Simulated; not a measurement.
# Cd20, a composed functional: a self-consistent calculation at fixed positions

Program: an electronic-structure code (development build), plane waves with its own PAW datasets. The cell is a slab in vacuum. It was generated, and needn't be a real material.

## Input

Lengths are in Å, energies in eV and positions fractional. Keys for the starting density, mixing and convergence are left out.

```yaml
crystal:
  lattice:
    - [3.024697, 0.0, 0.0]
    - [-0.123215, 5.600231, 0.0]
    - [0.0, 0.0, 40.41904036]
  atoms:
    - { symbol: Cd, position: [0.747643, 0.22716, 0.24586617] }
    - { symbol: Cd, position: [0.283486, 0.223517, 0.30751664] }
    - { symbol: Cd, position: [0.812201, 0.208049, 0.36742009] }
    - { symbol: Cd, position: [0.314763, 0.191229, 0.42864638] }
    - { symbol: Cd, position: [0.804426, 0.163421, 0.48962546] }
    - { symbol: Cd, position: [0.317334, 0.148299, 0.5499366] }
    - { symbol: Cd, position: [0.839315, 0.131869, 0.60977847] }
    - { symbol: Cd, position: [0.379059, 0.127508, 0.67042531] }
    - { symbol: Cd, position: [0.909171, 0.102811, 0.73066186] }
    - { symbol: Cd, position: [0.38023, 0.096434, 0.78970307] }
    - { symbol: Cd, position: [0.740319, 0.745623, 0.21029693] }
    - { symbol: Cd, position: [0.265357, 0.734234, 0.2677464] }
    - { symbol: Cd, position: [0.769578, 0.716093, 0.32724996] }
    - { symbol: Cd, position: [0.296676, 0.703383, 0.38909213] }
    - { symbol: Cd, position: [0.806096, 0.682603, 0.44779939] }
    - { symbol: Cd, position: [0.31612, 0.66268, 0.50726652] }
    - { symbol: Cd, position: [0.846453, 0.651427, 0.56830371] }
    - { symbol: Cd, position: [0.368048, 0.636051, 0.62816726] }
    - { symbol: Cd, position: [0.844911, 0.606446, 0.69039197] }
    - { symbol: Cd, position: [0.384416, 0.585801, 0.74827863] }
kpoints:
  mp_grid: { grid: [6, 3, 1], shift: [0.0, 0.0, 0.0] }
magnetization:
  spin_polarized: false
scf:
  occupations: { method: fermi_dirac }
  lower_state_search: "off"
hamiltonian:
  pseudopotentials: { kind: paw }
  xc:
    exchange: { pbe: { weight: 1.0, kappa: 1.3, mu: 0.1633 } }
    correlation: pbe
efield:
  axis: 3
  dipole_correction: true
  amplitude: 0.045
basis:
  ecutwfc: 420
```

## Result

- Free energy: -164243.1596 eV per cell, -8212.1580 eV per atom (its zero depends on the PAW datasets)
- Energy extrapolated to zero smearing: -164243.0350 eV per cell
- Valence electrons: 400
- k-points at the start of the run: 10
- Spin: not polarised

Electrons near each atom are the smooth valence density's integral over a sphere (radii in Å: Cd 1.40). The spheres may overlap, only waves up to 11 Å⁻¹ are summed, and the values aren't ionic charges.

| Atom | Electrons |
|---|---|
| Cd 1 | 18.70 |
| Cd 2 | 18.79 |
| Cd 3 | 18.78 |
| Cd 4 | 18.78 |
| Cd 5 | 18.78 |
| Cd 6 | 18.79 |
| Cd 7 | 18.80 |
| Cd 8 | 18.79 |
| Cd 9 | 18.81 |
| Cd 10 | 18.68 |
| Cd 11 | 18.71 |
| Cd 12 | 18.83 |
| Cd 13 | 18.79 |
| Cd 14 | 18.79 |
| Cd 15 | 18.82 |
| Cd 16 | 18.79 |
| Cd 17 | 18.79 |
| Cd 18 | 18.78 |
| Cd 19 | 18.81 |
| Cd 20 | 18.73 |

Long-wave Fourier components of the smooth valence density, as its integral over the cell times exp(-iG·r), in electrons:

| h k l | d, Å | Re | Im |
|---|---|---|---|
| 0 0 1 | 40.419 | -199 | -1.75 |
| 0 0 2 | 20.209 | -63.1 | -0.87 |
| 0 0 3 | 13.473 | 38.3 | 1.27 |
| 0 0 4 | 10.105 | 49.6 | 2.06 |
| 0 0 5 | 8.084 | 0.96 | -0.97 |
| 0 0 6 | 6.737 | -31.2 | -2.58 |
| 0 0 7 | 5.774 | -13.1 | -0.83 |
| 0 1 0 | 5.600 | 10.5 | 4.16 |
| 0 1 1 | 5.547 | 21.9 | 7.80 |
| 0 1 -1 | 5.547 | -17.5 | -7.46 |
| 0 1 2 | 5.397 | 2.98 | 4.13 |
| 0 1 -2 | 5.397 | -16.6 | -5.93 |
| 0 1 3 | 5.171 | -22.2 | -7.04 |
| 0 1 -3 | 5.171 | 3.64 | -2.83 |

This state isn't known to be the ground state.
